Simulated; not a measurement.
# F2S2Ho2, a composed functional: a self-consistent calculation at fixed positions

Program: an electronic-structure code (development build), plane waves with its own PAW datasets. The cell matches entry 1532171 of the Crystallography Open Database, at 1.013 times its volume per atom.

## Input

Lengths are in Å, energies in eV and positions fractional. Keys for the starting density, mixing and convergence are left out.

```yaml
crystal:
  lattice:
    - [3.780601, 0.0, 0.0]
    - [0.0, 3.780601, 0.0]
    - [0.0, 0.0, 6.84782]
  atoms:
    - { symbol: F, position: [0.75, 0.25, 0.0] }
    - { symbol: F, position: [0.25, 0.75, 0.0] }
    - { symbol: S, position: [0.25, 0.25, 0.6448] }
    - { symbol: S, position: [0.75, 0.75, 0.3552] }
    - { symbol: Ho, position: [0.25, 0.25, 0.22861], spin: 4.0 }
    - { symbol: Ho, position: [0.75, 0.75, 0.77139], spin: 4.0 }
kpoints:
  mp_grid: { grid: [5, 5, 3], shift: [0, 0, 0] }
magnetization:
  spin_polarized: true
scf:
  occupations: { method: fermi_dirac }
hamiltonian:
  pseudopotentials: { kind: paw }
  xc: { exchange: pbe, correlation: pbe, exx: { coeff: 0.232 } }
basis:
  ecutwfc: 420
```

## Result

- Free energy: -26071.2038 eV per cell, -4345.2006 eV per atom (its zero depends on the PAW datasets)
- Energy extrapolated to zero smearing: -26071.2038 eV per cell
- Valence electrons: 68
- k-points at the start of the run: 12
- Spin: collinear
- Total spin moment of the cell: about 8.0 μB

Electrons near each atom are the smooth valence density's integral over a sphere (radii in Å: F 0.96, S 1.32, Ho 1.40). The spheres may overlap, only waves up to 11 Å⁻¹ are summed, and the values aren't ionic charges. The spin moments are the program's own, from other spheres that don't overlap.

| Atom | Electrons | Spin moment, μB |
|---|---|---|
| F 1 | 6.77 | 0.00 |
| F 2 | 6.77 | 0.00 |
| S 3 | 5.48 | -0.01 |
| S 4 | 5.48 | -0.01 |
| Ho 5 | 18.62 | 3.98 |
| Ho 6 | 18.62 | 3.98 |

Long-wave Fourier components of the smooth valence density, as its integral over the cell times exp(-iG·r), in electrons:

| h k l | d, Å | Re | Im |
|---|---|---|---|
| 0 0 1 | 6.848 | 11.9 | 0.00 |
| 0 0 2 | 3.424 | -18.0 | 0.00 |
| 0 1 1 | 3.310 | -23.2 | 0.00 |
| 0 1 -1 | 3.310 | 23.2 | 0.00 |
| 1 0 1 | 3.310 | -23.2 | 0.00 |
| 1 0 -1 | 3.310 | 23.2 | 0.00 |
| 1 1 0 | 2.673 | -18.6 | 0.00 |
| 1 -1 0 | 2.673 | 18.6 | 0.00 |
| 0 1 2 | 2.538 | -9.90 | 0.00 |
| 0 1 -2 | 2.538 | 9.90 | 0.00 |
| 1 0 2 | 2.538 | -9.90 | 0.00 |
| 1 0 -2 | 2.538 | 9.90 | 0.00 |
| 1 1 1 | 2.490 | 8.91 | 0.00 |
| 1 1 -1 | 2.490 | 8.91 | 0.00 |

This state isn't known to be the ground state. An open f shell has many self-consistent states, and a run often ends in a higher one.
